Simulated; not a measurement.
# SmCu2, r2SCAN: a self-consistent calculation at fixed positions

Program: an electronic-structure code (development build), plane waves with its own PAW datasets. The cell is a known structure type with other elements put in, at an estimated volume. It was generated, and needn't be a real material.

## Input

Lengths are in Å, energies in eV and positions fractional. Keys for the starting density, mixing and convergence are left out.

```yaml
crystal:
  lattice:
    - [2.173769, 3.76507513, 0.0]
    - [-2.173769, 3.76507513, 0.0]
    - [0.0, 0.0, 3.4407686]
  atoms:
    - { symbol: Sm, position: [0.0, 0.0, 0.0] }
    - { symbol: Cu, position: [0.3333, 0.3334, 0.5] }
    - { symbol: Cu, position: [0.6666, 0.6667, 0.5] }
kpoints:
  mp_grid: { grid: [5, 5, 5], shift: [0.0, 0.0, 0.5] }
magnetization:
  spin_polarized: false
scf:
  occupations: { method: fermi_dirac }
  lower_state_search: standard
hamiltonian:
  pseudopotentials: { kind: paw }
  xc: r2scan
basis:
  ecutwfc: 500
```

## Result

- Free energy: -21516.0496 eV per cell, -7172.0165 eV per atom (its zero depends on the PAW datasets)
- Energy extrapolated to zero smearing: -21515.9706 eV per cell
- Valence electrons: 54
- k-points at the start of the run: 63 (the crystal's symmetry wasn't imposed)
- Spin: not polarised

Electrons near each atom are the smooth valence density's integral over a sphere (radii in Å: Sm 1.40, Cu 1.40). The spheres may overlap, only waves up to 11 Å⁻¹ are summed, and the values aren't ionic charges.

| Atom | Electrons |
|---|---|
| Sm 1 | 13.70 |
| Cu 2 | 18.61 |
| Cu 3 | 18.61 |

Long-wave Fourier components of the smooth valence density, as the integral over the cell of the density times exp(-iG·r), in electrons:

| h k l | d, Å | Re | Im |
|---|---|---|---|
| 0 1 0 | 3.765 | -5.48 | 0.01 |
| 1 0 0 | 3.765 | -5.48 | -0.01 |
| 1 1 0 | 3.765 | -5.47 | 0.00 |
| 0 0 1 | 3.441 | -21.2 | 0.00 |
| 0 1 1 | 2.540 | 20.6 | 0.00 |
| 0 1 -1 | 2.540 | 20.6 | 0.00 |
| 1 0 1 | 2.540 | 20.6 | 0.00 |
| 1 0 -1 | 2.540 | 20.6 | 0.00 |
| 1 1 1 | 2.540 | 20.6 | 0.00 |
| 1 1 -1 | 2.540 | 20.6 | 0.00 |
| 1 -1 0 | 2.174 | 30.0 | 0.02 |
| 1 2 0 | 2.174 | 30.0 | -0.01 |
| 2 1 0 | 2.174 | 30.0 | 0.01 |
| 0 2 0 | 1.883 | -6.24 | 0.01 |

This state isn't known to be the ground state. Spin polarisation was switched off, and a magnetic state may lie much lower.
